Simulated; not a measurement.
# B4F8, PBE: a self-consistent calculation at fixed positions

Program: an electronic-structure code (development build), plane waves with its own PAW datasets. The cell is strained, with displaced atoms. It was generated, and needn't be a real material.

## Input

Lengths are in Å, energies in eV and positions fractional. Keys for the starting density, mixing and convergence are left out.

```yaml
crystal:
  lattice:
    - [5.183406, 0.01599, 0.037513]
    - [0.019033, 6.321567, 0.051882]
    - [-0.954708, 0.03439, 4.567838]
  atoms:
    - { symbol: B, position: [0.636952, 0.06384, 0.487497] }
    - { symbol: B, position: [0.849483, 0.548658, 0.018472] }
    - { symbol: B, position: [0.375792, 0.930358, 0.510622] }
    - { symbol: B, position: [0.12607, 0.442487, 0.983807] }
    - { symbol: F, position: [0.703689, 0.191211, 0.669824] }
    - { symbol: F, position: [0.798167, 0.715137, 0.817803] }
    - { symbol: F, position: [0.251222, 0.783625, 0.317343] }
    - { symbol: F, position: [0.238454, 0.300646, 0.168556] }
    - { symbol: F, position: [0.737824, 0.027844, 0.255921] }
    - { symbol: F, position: [0.741118, 0.52961, 0.218591] }
    - { symbol: F, position: [0.250838, 0.948425, 0.749975] }
    - { symbol: F, position: [0.224171, 0.48132, 0.764559] }
kpoints:
  mp_grid: { grid: [4, 3, 4], shift: [0.0, 0.5, 0.0] }
magnetization:
  spin_polarized: false
scf:
  occupations: { method: fermi_dirac }
  lower_state_search: "off"
hamiltonian:
  pseudopotentials: { kind: paw }
  xc: pbe
basis:
  ecutwfc: 420
```

## Result

- Free energy: -7094.5927 eV per cell, -591.2161 eV per atom (its zero depends on the PAW datasets)
- Energy extrapolated to zero smearing: -7094.5927 eV per cell
- Valence electrons: 68
- k-points at the start of the run: 26
- Spin: not polarised

Electrons near each atom are the smooth valence density's integral over a sphere (radii in Å: B 1.15, F 0.96). The spheres may overlap, only waves up to 11 Å⁻¹ are summed, and the values aren't ionic charges.

| Atom | Electrons |
|---|---|
| B 1 | 6.35 |
| B 2 | 5.92 |
| B 3 | 4.57 |
| B 4 | 6.02 |
| F 5 | 6.96 |
| F 6 | 6.80 |
| F 7 | 6.80 |
| F 8 | 6.88 |
| F 9 | 6.85 |
| F 10 | 6.95 |
| F 11 | 6.78 |
| F 12 | 6.90 |

Long-wave Fourier components of the smooth valence density, as its integral over the cell times exp(-iG·r), in electrons:

| h k l | d, Å | Re | Im |
|---|---|---|---|
| 0 1 0 | 6.321 | -0.09 | 1.91 |
| 1 0 0 | 5.081 | 0.55 | -0.23 |
| 0 0 1 | 4.574 | 1.68 | 0.08 |
| 1 1 0 | 3.978 | -5.58 | 4.22 |
| 1 -1 0 | 3.942 | -8.01 | -1.03 |
| 1 0 -1 | 3.793 | 3.05 | -1.92 |
| 0 1 1 | 3.735 | -12.1 | 0.76 |
| 0 1 -1 | 3.677 | -9.50 | -0.84 |
| 1 -1 -1 | 3.262 | 8.50 | 1.14 |
| 1 1 -1 | 3.243 | -7.78 | -0.32 |
| 0 2 0 | 3.160 | 5.61 | 0.43 |
| 1 0 1 | 3.108 | 8.35 | 1.03 |
| 1 1 1 | 2.808 | -13.3 | -2.38 |
| 1 -1 1 | 2.771 | 12.8 | -2.55 |

This state isn't known to be the ground state.
